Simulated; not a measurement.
# CmO2, a composed functional: a self-consistent calculation at fixed positions

Program: an electronic-structure code (development build), plane waves with its own PAW datasets. The cell is strained, with displaced atoms. It was generated, and needn't be a real material.

## Input

Lengths are in Å, energies in eV and positions fractional. Keys for the starting density, mixing and convergence are left out.

```yaml
crystal:
  lattice:
    - [0.06309, 2.715269, 2.605626]
    - [2.642181, 0.011747, 2.656969]
    - [2.663932, 2.788363, -0.010004]
  atoms:
    - { symbol: Cm, position: [0.048665, 0.95415, 0.004668], spin: 7.0 }
    - { symbol: O, position: [0.306174, 0.290888, 0.199136] }
    - { symbol: O, position: [0.703922, 0.737978, 0.824028] }
kpoints:
  mp_grid: { grid: [4, 4, 4], shift: [0, 0, 0] }
magnetization:
  spin_polarized: true
scf:
  occupations: { method: gaussian, width: 0.036 }
hamiltonian:
  pseudopotentials: { kind: paw }
  xc: { exchange: pbe, correlation: pbe, exx: { coeff: 0.365 } }
basis:
  ecutwfc: 420
```

## Result

The hybrid ran on the mesh above. Its free energy and density were then corrected to a 6×6×6 mesh, by adding the change that a PBE run showed between the two meshes.

- Free energy: -17321.6905 eV per cell, -5773.8968 eV per atom (its zero depends on the PAW datasets)
- Valence electrons: 30
- k-points at the start of the run: 36
- Spin: collinear
- Total spin moment of the cell: about 6.0 μB

Electrons near each atom are the smooth valence density's integral over a sphere (radii in Å: Cm 1.40, O 0.95). The spheres may overlap, only waves up to 11 Å⁻¹ are summed, and the values aren't ionic charges. The spin moments are the program's own, from other spheres that don't overlap.

| Atom | Electrons | Spin moment, μB |
|---|---|---|
| Cm 1 | 15.66 | 5.40 |
| O 2 | 5.84 | -0.12 |
| O 3 | 5.85 | -0.14 |

Long-wave Fourier components of the smooth valence density, as the integral over the cell of the density times exp(-iG·r), in electrons:

| h k l | d, Å | Re | Im |
|---|---|---|---|
| 0 0 1 | 3.117 | 13.4 | -0.56 |
| 1 1 1 | 3.104 | 10.7 | -0.64 |
| 0 1 0 | 3.086 | 7.85 | 2.86 |
| 1 0 0 | 3.007 | 6.21 | -2.76 |
| 1 0 1 | 2.744 | -0.43 | -1.94 |
| 1 1 0 | 2.635 | 0.85 | 0.75 |
| 0 1 1 | 2.620 | -0.10 | 3.41 |
| 1 1 2 | 1.926 | 10.2 | -1.83 |
| 0 1 -1 | 1.923 | 9.61 | 1.45 |
| 2 1 1 | 1.879 | 9.51 | -2.79 |
| 1 2 1 | 1.873 | 9.69 | -0.40 |
| 1 -1 0 | 1.866 | 9.36 | -2.26 |
| 1 0 -1 | 1.843 | 8.55 | -1.07 |
| 1 0 2 | 1.665 | 1.37 | -0.91 |

This state isn't known to be the ground state. The atoms' spin moments are those before the correction to the finer mesh. An open f shell has many self-consistent states, and a run often ends in a higher one.
